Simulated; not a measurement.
# Be2O2, a composed functional: a self-consistent calculation at fixed positions

Program: an electronic-structure code (development build), plane waves with its own PAW datasets. The cell is disordered. It was generated, and needn't be a real material.

## Input

Lengths are in Å, energies in eV and positions fractional. Keys for the starting density, mixing and convergence are left out.

```yaml
crystal:
  lattice:
    - [2.947523, -0.274776, 0.640198]
    - [-0.792533, 3.61942, 0.19183]
    - [0.053935, -0.246414, 2.852394]
  atoms:
    - { symbol: Be, position: [0.580914, 0.654095, 0.438703] }
    - { symbol: Be, position: [0.565063, 0.083914, 0.95169] }
    - { symbol: O, position: [0.978927, 0.601523, 0.850265] }
    - { symbol: O, position: [0.991551, 0.322485, 0.347433] }
kpoints:
  mp_grid: { grid: [6, 5, 6], shift: [0.5, 0.0, 0.5] }
magnetization:
  spin_polarized: false
scf:
  occupations: { method: fermi_dirac }
  lower_state_search: "off"
hamiltonian:
  pseudopotentials: { kind: paw }
  xc: { exchange: r2scan, correlation: pbesol }
basis:
  ecutwfc: 500
```

## Result

- Free energy: -1321.1599 eV per cell, -330.2900 eV per atom (its zero depends on the PAW datasets)
- Energy extrapolated to zero smearing: -1321.1458 eV per cell
- Valence electrons: 16
- k-points at the start of the run: 90
- Spin: not polarised

Electrons near each atom are the smooth valence density's integral over a sphere (radii in Å: Be 1.31, O 0.95). The spheres may overlap, only waves up to 11 Å⁻¹ are summed, and the values aren't ionic charges.

| Atom | Electrons |
|---|---|
| Be 1 | 2.54 |
| Be 2 | 2.03 |
| O 3 | 5.78 |
| O 4 | 5.77 |

Long-wave Fourier components of the smooth valence density, as the integral over the cell of the density times exp(-iG·r), in electrons:

| h k l | d, Å | Re | Im |
|---|---|---|---|
| 0 1 0 | 3.554 | -5.74 | -1.18 |
| 1 0 0 | 2.821 | 7.99 | 1.24 |
| 0 0 1 | 2.781 | 0.05 | -0.11 |
| 1 -1 0 | 2.599 | -4.80 | 0.88 |
| 1 0 1 | 2.266 | -0.16 | 0.13 |
| 0 1 1 | 2.226 | -4.88 | 1.96 |
| 0 1 -1 | 2.155 | 3.40 | 3.73 |
| 1 -1 1 | 2.114 | 3.59 | -3.63 |
| 1 1 0 | 1.954 | -3.66 | -1.31 |
| 1 0 -1 | 1.781 | 0.19 | 0.17 |
| 0 2 0 | 1.777 | -0.90 | -0.39 |
| 1 1 1 | 1.757 | -3.46 | 1.02 |
| 1 -2 0 | 1.744 | -1.02 | 0.50 |
| 1 -1 -1 | 1.739 | -3.31 | -1.73 |

This state isn't known to be the ground state.
